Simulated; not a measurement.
# La2Ni4, PBE: a self-consistent calculation at fixed positions

Program: an electronic-structure code (development build), plane waves with its own PAW datasets. The cell is a slab in vacuum. It was generated, and needn't be a real material.

## Input

Lengths are in Å, energies in eV and positions fractional. Keys for the starting density, mixing and convergence are left out.

```yaml
crystal:
  lattice:
    - [5.235686, 0.0, 0.0]
    - [-0.04384, 7.410339, 0.0]
    - [0.0, 0.0, 18.42204781]
  atoms:
    - { symbol: La, position: [0.647841, 0.366309, 0.53556925] }
    - { symbol: La, position: [0.140982, 0.627528, 0.5327675] }
    - { symbol: Ni, position: [0.8845, 0.002263, 0.53859636] }
    - { symbol: Ni, position: [0.37299, 0.991235, 0.53663911] }
    - { symbol: Ni, position: [0.643742, 0.763416, 0.46140365] }
    - { symbol: Ni, position: [0.14306, 0.263665, 0.46573766] }
kpoints:
  mp_grid: { grid: [4, 3, 1], shift: [0.5, 0.0, 0.0] }
magnetization:
  spin_polarized: false
scf:
  occupations: { method: gaussian, width: 0.0302 }
  lower_state_search: "off"
hamiltonian:
  pseudopotentials: { kind: paw }
  xc: pbe
efield:
  axis: 3
  dipole_correction: true
  amplitude: 0.132
basis:
  ecutwfc: 420
```

## Result

- Free energy: -35852.5983 eV per cell, -5975.4331 eV per atom (its zero depends on the PAW datasets)
- Energy extrapolated to zero smearing: -35852.5916 eV per cell
- Valence electrons: 94
- k-points at the start of the run: 6
- Spin: not polarised

Electrons near each atom are the smooth valence density's integral over a sphere (radii in Å: La 1.40, Ni 1.38). The spheres may overlap, only waves up to 11 Å⁻¹ are summed, and the values aren't ionic charges.

| Atom | Electrons |
|---|---|
| La 1 | 8.27 |
| La 2 | 8.29 |
| Ni 3 | 17.28 |
| Ni 4 | 17.28 |
| Ni 5 | 17.18 |
| Ni 6 | 17.21 |

Long-wave Fourier components of the smooth valence density, as its integral over the cell times exp(-iG·r), in electrons:

| h k l | d, Å | Re | Im |
|---|---|---|---|
| 0 0 1 | 18.422 | -90.3 | 4.67 |
| 0 0 2 | 9.211 | 79.9 | -8.40 |
| 0 1 0 | 7.410 | 22.1 | 0.46 |
| 0 1 1 | 6.875 | -21.0 | 5.27 |
| 0 1 -1 | 6.875 | -21.9 | -6.01 |
| 0 0 3 | 6.141 | -64.8 | 10.6 |
| 0 1 2 | 5.774 | 18.6 | -10.7 |
| 0 1 -2 | 5.774 | 20.2 | 10.9 |
| 1 0 0 | 5.236 | 1.16 | -0.65 |
| 1 0 1 | 5.036 | -0.88 | 1.31 |
| 1 0 -1 | 5.036 | -1.42 | 0.19 |
| 0 1 3 | 4.728 | -15.3 | 15.4 |
| 0 1 -3 | 4.728 | -17.1 | -14.9 |
| 0 0 4 | 4.606 | 47.2 | -11.2 |

This state isn't known to be the ground state.
